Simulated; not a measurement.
# Eu2Ge2Se8Cd2, PBE +U: a self-consistent calculation at fixed positions

Program: an electronic-structure code (development build), plane waves with its own PAW datasets. The cell is a crystal's, with a point defect. It was generated, and needn't be a real material.

## Input

Lengths are in Å, energies in eV and positions fractional. Keys for the starting density, mixing and convergence are left out.

```yaml
crystal:
  lattice:
    - [-10.742676, 0.038556, 0.219508]
    - [-0.049069, -5.356768, 3.480208]
    - [-0.087177, 5.341057, 3.45519]
  atoms:
    - { symbol: Eu, position: [0.502548, 0.642379, 0.636238], spin: 7.0 }
    - { symbol: Eu, position: [0.999063, 0.644151, 0.657055], spin: -7.0 }
    - { symbol: Ge, position: [0.258434, 0.922026, 0.351606] }
    - { symbol: Se, position: [0.746102, 0.387781, 0.949394] }
    - { symbol: Se, position: [0.248638, 0.330663, 0.46256] }
    - { symbol: Se, position: [0.750492, 0.453719, 0.340888] }
    - { symbol: Ge, position: [0.426972, 0.715144, 0.174487] }
    - { symbol: Se, position: [0.57683, 0.169505, 0.716799] }
    - { symbol: Se, position: [0.079873, 0.708971, 0.173441] }
    - { symbol: Se, position: [0.923821, 0.171502, 0.703653] }
    - { symbol: Se, position: [0.749278, 0.751547, 0.930936] }
    - { symbol: Se, position: [0.251139, 0.941445, 0.747331] }
    - { symbol: Cd, position: [0.248346, 0.37, 0.035613] }
    - { symbol: Cd, position: [0.745011, 0.049554, 0.37337] }
kpoints:
  mp_grid: { grid: [2, 3, 3], shift: [0.5, 0.5, 0.5] }
magnetization:
  spin_polarized: true
scf:
  occupations: { method: fermi_dirac }
hamiltonian:
  pseudopotentials: { kind: paw }
  xc: pbe
  hubbard:
    sites: [{ species: Eu, l: f, u_eff: 3.3 }]
    projectors: all-electron-ortho-atomic
basis:
  ecutwfc: 420
```

## Result

- Free energy: -86390.6235 eV per cell, -6170.7588 eV per atom (its zero depends on the PAW datasets)
- Energy extrapolated to zero smearing: -86390.5249 eV per cell
- Valence electrons: 230
- k-points at the start of the run: 9
- Spin: collinear

Electrons near each atom are the smooth valence density's integral over a sphere (radii in Å: Eu 1.40, Ge 1.40, Se 1.40, Cd 1.40). The spheres may overlap, only waves up to 11 Å⁻¹ are summed, and the values aren't ionic charges. The spin moments are the program's own, from other spheres that don't overlap.

| Atom | Electrons | Spin moment, μB |
|---|---|---|
| Eu 1 | 14.77 | 6.91 |
| Eu 2 | 14.75 | -6.86 |
| Ge 3 | 13.20 | 0.00 |
| Se 4 | 15.08 | 0.01 |
| Se 5 | 15.00 | 0.04 |
| Se 6 | 15.07 | 0.00 |
| Ge 7 | 12.91 | 0.14 |
| Se 8 | 14.99 | -0.01 |
| Se 9 | 15.03 | 0.05 |
| Se 10 | 14.96 | 0.02 |
| Se 11 | 15.04 | 0.01 |
| Se 12 | 15.04 | 0.03 |
| Cd 13 | 18.69 | 0.02 |
| Cd 14 | 18.69 | 0.00 |

Long-wave Fourier components of the smooth valence density, as the integral over the cell of the density times exp(-iG·r), in electrons:

| h k l | d, Å | Re | Im |
|---|---|---|---|
| 1 0 0 | 10.736 | -0.03 | 3.05 |
| 0 1 0 | 5.830 | -12.4 | 4.26 |
| 0 0 1 | 5.804 | -9.83 | 9.22 |
| 2 0 0 | 5.368 | -58.0 | -3.36 |
| 0 1 -1 | 5.349 | -34.5 | 1.09 |
| 1 1 0 | 5.188 | 11.0 | -2.49 |
| 1 0 1 | 5.188 | -10.8 | 1.50 |
| 1 -1 0 | 5.060 | -14.7 | -4.26 |
| 1 0 -1 | 5.027 | 13.7 | 0.96 |
| 1 -1 1 | 4.801 | 19.1 | -0.87 |
| 1 1 -1 | 4.774 | -20.2 | 3.05 |
| 2 0 1 | 4.017 | -14.4 | 33.8 |
| 2 1 0 | 4.009 | -8.75 | 37.7 |
| 2 -1 0 | 3.892 | -9.30 | -33.5 |

This state isn't known to be the ground state.
